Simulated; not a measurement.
# InS8Mo4, PBE: a self-consistent calculation at fixed positions

Program: an electronic-structure code (development build), plane waves with its own PAW datasets. The cell is a known structure type with other elements put in, then strained and with its atoms displaced. It was generated, and needn't be a real material.

## Input

Lengths are in Å, energies in eV and positions fractional. Keys for the starting density, mixing and convergence are left out.

```yaml
crystal:
  lattice:
    - [-0.021522, 4.948049, 5.069672]
    - [4.996814, -0.032267, 5.080416]
    - [5.007215, 4.969194, -0.042667]
  atoms:
    - { symbol: In, position: [0.010448, 0.980583, 0.00843] }
    - { symbol: S, position: [0.64988, 0.606928, 0.636144] }
    - { symbol: S, position: [0.08894, 0.643451, 0.641783] }
    - { symbol: S, position: [0.625322, 0.638514, 0.099429] }
    - { symbol: S, position: [0.662938, 0.093665, 0.625455] }
    - { symbol: S, position: [0.141007, 0.10732, 0.160454] }
    - { symbol: S, position: [0.593181, 0.143064, 0.126502] }
    - { symbol: S, position: [0.147657, 0.150543, 0.572628] }
    - { symbol: S, position: [0.137012, 0.587587, 0.118031] }
    - { symbol: Mo, position: [0.3979, 0.423219, 0.381483] }
    - { symbol: Mo, position: [0.819946, 0.390128, 0.396501] }
    - { symbol: Mo, position: [0.391241, 0.382952, 0.812484] }
    - { symbol: Mo, position: [0.438732, 0.796494, 0.365506] }
kpoints:
  mp_grid: { grid: [3, 3, 3], shift: [0.5, 0.0, 0.0] }
magnetization:
  spin_polarized: false
scf:
  occupations: { method: fermi_dirac, width: 0.0344 }
  lower_state_search: "off"
hamiltonian:
  pseudopotentials: { kind: paw }
  xc: pbe
basis:
  ecutwfc: 420
```

## Result

- Free energy: -32646.1634 eV per cell, -2511.2433 eV per atom (its zero depends on the PAW datasets)
- Energy extrapolated to zero smearing: -32646.1457 eV per cell
- Valence electrons: 117
- k-points at the start of the run: 14
- Spin: not polarised

Electrons near each atom are the smooth valence density's integral over a sphere (radii in Å: In 1.40, S 1.32, Mo 1.40). The spheres may overlap, only waves up to 11 Å⁻¹ are summed, and the values aren't ionic charges.

| Atom | Electrons |
|---|---|
| In 1 | 11.71 |
| S 2 | 5.44 |
| S 3 | 5.32 |
| S 4 | 5.70 |
| S 5 | 5.39 |
| S 6 | 5.43 |
| S 7 | 5.39 |
| S 8 | 5.32 |
| S 9 | 5.46 |
| Mo 10 | 12.65 |
| Mo 11 | 12.77 |
| Mo 12 | 12.60 |
| Mo 13 | 12.81 |

Long-wave Fourier components of the smooth valence density, as its integral over the cell times exp(-iG·r), in electrons:

| h k l | d, Å | Re | Im |
|---|---|---|---|
| 0 0 1 | 5.833 | -10.9 | -14.1 |
| 0 1 0 | 5.818 | -14.3 | -8.56 |
| 1 0 0 | 5.801 | -13.1 | -8.55 |
| 1 1 1 | 5.768 | -15.5 | 10.3 |
| 1 1 0 | 5.096 | 17.4 | -0.18 |
| 0 1 1 | 5.013 | 21.1 | 1.94 |
| 1 0 1 | 4.974 | 14.9 | -1.07 |
| 1 0 -1 | 3.585 | 10.2 | -5.73 |
| 0 1 -1 | 3.579 | 10.2 | 2.00 |
| 1 2 1 | 3.562 | 13.2 | 1.34 |
| 2 1 1 | 3.541 | 11.1 | -0.59 |
| 1 -1 0 | 3.535 | 13.0 | 1.54 |
| 1 1 2 | 3.527 | 11.8 | 1.17 |
| 1 1 -1 | 3.075 | 17.6 | 13.7 |

This state isn't known to be the ground state.
